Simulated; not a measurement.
# I4Te4, PBE0: a self-consistent calculation at fixed positions

Program: an electronic-structure code (development build), plane waves with its own PAW datasets. The cell matches entry 1527659 of the Crystallography Open Database, at 1.008 times its volume per atom.

## Input

Lengths are in Å, energies in eV and positions fractional. Keys for the starting density, mixing and convergence are left out.

```yaml
crystal:
  lattice:
    - [0.0, 4.193651, 0.0]
    - [7.712928, -2.096826, 0.0]
    - [-0.290136, 2.096826, -9.47004]
  atoms:
    - { symbol: I, position: [0.65374, 0.12497, 0.81749] }
    - { symbol: I, position: [0.34626, 0.87503, 0.18251] }
    - { symbol: Te, position: [0.92917, 0.69017, 0.83183] }
    - { symbol: Te, position: [0.07083, 0.30983, 0.16817] }
    - { symbol: I, position: [0.11073, 0.77307, 0.55161] }
    - { symbol: I, position: [0.88927, 0.22693, 0.44839] }
    - { symbol: Te, position: [0.30659, 0.42726, 0.81408] }
    - { symbol: Te, position: [0.69341, 0.57274, 0.18592] }
kpoints:
  mp_grid: { grid: [3, 2, 1], shift: [0, 0, 0] }
magnetization:
  spin_polarized: false
scf:
  occupations: { method: methfessel_paxton, width: 0.1769 }
hamiltonian:
  pseudopotentials: { kind: paw }
  xc: pbe0
basis:
  ecutwfc: 420
```

## Result

The hybrid ran on the mesh above. Its free energy and density were then corrected to a 5×3×2 mesh, by adding the change that a PBE run showed between the two meshes.

- Free energy: -58000.9556 eV per cell, -7250.1195 eV per atom (its zero depends on the PAW datasets)
- Valence electrons: 132
- k-points at the start of the run: 4
- Spin: not polarised

Electrons near each atom are the smooth valence density's integral over a sphere (radii in Å: I 1.40, Te 1.40). The spheres may overlap, only waves up to 11 Å⁻¹ are summed, and the values aren't ionic charges.

| Atom | Electrons |
|---|---|
| I 1 | 15.05 |
| I 2 | 15.05 |
| Te 3 | 13.95 |
| Te 4 | 13.95 |
| I 5 | 15.03 |
| I 6 | 15.03 |
| Te 7 | 13.90 |
| Te 8 | 13.90 |

Long-wave Fourier components of the smooth valence density, as its integral over the cell times exp(-iG·r), in electrons:

| h k l | d, Å | Re | Im |
|---|---|---|---|
| 0 0 1 | 9.470 | 9.17 | 0.00 |
| 0 1 0 | 7.709 | -10.1 | 0.00 |
| 0 1 -1 | 6.070 | -8.69 | 0.00 |
| 0 1 1 | 5.891 | -11.1 | 0.00 |
| 0 0 2 | 4.735 | -26.1 | 0.00 |
| 0 1 -2 | 4.091 | -7.51 | 0.00 |
| 0 1 2 | 3.981 | 26.8 | 0.00 |
| 1 0 0 | 3.964 | 17.3 | 0.00 |
| 1 -1 1 | 3.964 | 17.3 | 0.00 |
| 1 0 1 | 3.951 | -18.9 | 0.00 |
| 1 -1 0 | 3.951 | -18.9 | 0.00 |
| 0 2 0 | 3.855 | -25.6 | 0.00 |
| 0 2 -1 | 3.609 | 2.27 | 0.00 |
| 0 2 1 | 3.533 | 34.2 | 0.00 |

This state isn't known to be the ground state.
